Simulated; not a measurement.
# I3SeBe2, HSE06: a self-consistent calculation at fixed positions

Program: an electronic-structure code (development build), plane waves with its own PAW datasets. The cell is a crystal's, with a point defect. It was generated, and needn't be a real material.

## Input

Lengths are in Å, energies in eV and positions fractional. Keys for the starting density, mixing and convergence are left out.

```yaml
crystal:
  lattice:
    - [-0.001494, 0.040908, 5.951184]
    - [5.880831, -0.010014, -0.001492]
    - [2.931758, 5.554719, -2.937985]
  atoms:
    - { symbol: I, position: [0.161814, 0.075287, 0.262259] }
    - { symbol: Se, position: [0.859467, 0.933719, 0.752681] }
    - { symbol: I, position: [0.340508, 0.376506, 0.756735] }
    - { symbol: I, position: [0.583109, 0.639108, 0.230014] }
    - { symbol: Be, position: [0.274342, 0.910097, 0.055756] }
    - { symbol: Be, position: [0.745773, 0.958088, 0.046222] }
kpoints:
  mp_grid: { grid: [2, 2, 2], shift: [0, 0, 0] }
magnetization:
  spin_polarized: false
scf:
  occupations: { method: fermi_dirac }
hamiltonian:
  pseudopotentials: { kind: paw }
  xc: hse06
basis:
  ecutwfc: 420
```

## Result

The hybrid ran on the mesh above. Its free energy and density were then corrected to a 4×4×3 mesh, by adding the change that a PBE run showed between the two meshes.

- Free energy: -28209.2007 eV per cell, -4701.5334 eV per atom (its zero depends on the PAW datasets)
- Valence electrons: 71
- k-points at the start of the run: 8
- Spin: not polarised

Electrons near each atom are the smooth valence density's integral over a sphere (radii in Å: I 1.40, Se 1.40, Be 1.31). The spheres may overlap, only waves up to 11 Å⁻¹ are summed, and the values aren't ionic charges.

| Atom | Electrons |
|---|---|
| I 1 | 15.15 |
| Se 2 | 14.78 |
| I 3 | 15.04 |
| I 4 | 15.34 |
| Be 5 | 2.33 |
| Be 6 | 1.66 |

Long-wave Fourier components of the smooth valence density, as its integral over the cell times exp(-iG·r), in electrons:

| h k l | d, Å | Re | Im |
|---|---|---|---|
| 0 0 1 | 5.580 | 4.03 | -0.71 |
| 1 0 0 | 5.281 | -3.71 | -6.15 |
| 1 0 -1 | 5.221 | 1.53 | -4.52 |
| 0 1 0 | 5.210 | 8.42 | 1.12 |
| 0 1 1 | 5.195 | 8.54 | 0.88 |
| 1 -1 -1 | 4.184 | 11.8 | 0.04 |
| 1 1 0 | 4.182 | 4.20 | -0.32 |
| 1 -1 0 | 3.367 | 40.8 | 5.93 |
| 1 1 1 | 3.358 | -43.7 | -1.90 |
| 1 1 -1 | 3.335 | 44.0 | 2.06 |
| 1 -1 -2 | 3.328 | -41.7 | -5.88 |
| 1 0 1 | 3.174 | -5.33 | 6.09 |
| 0 1 -1 | 3.148 | -7.15 | 1.86 |
| 0 1 2 | 3.139 | -1.30 | 2.34 |

This state isn't known to be the ground state.
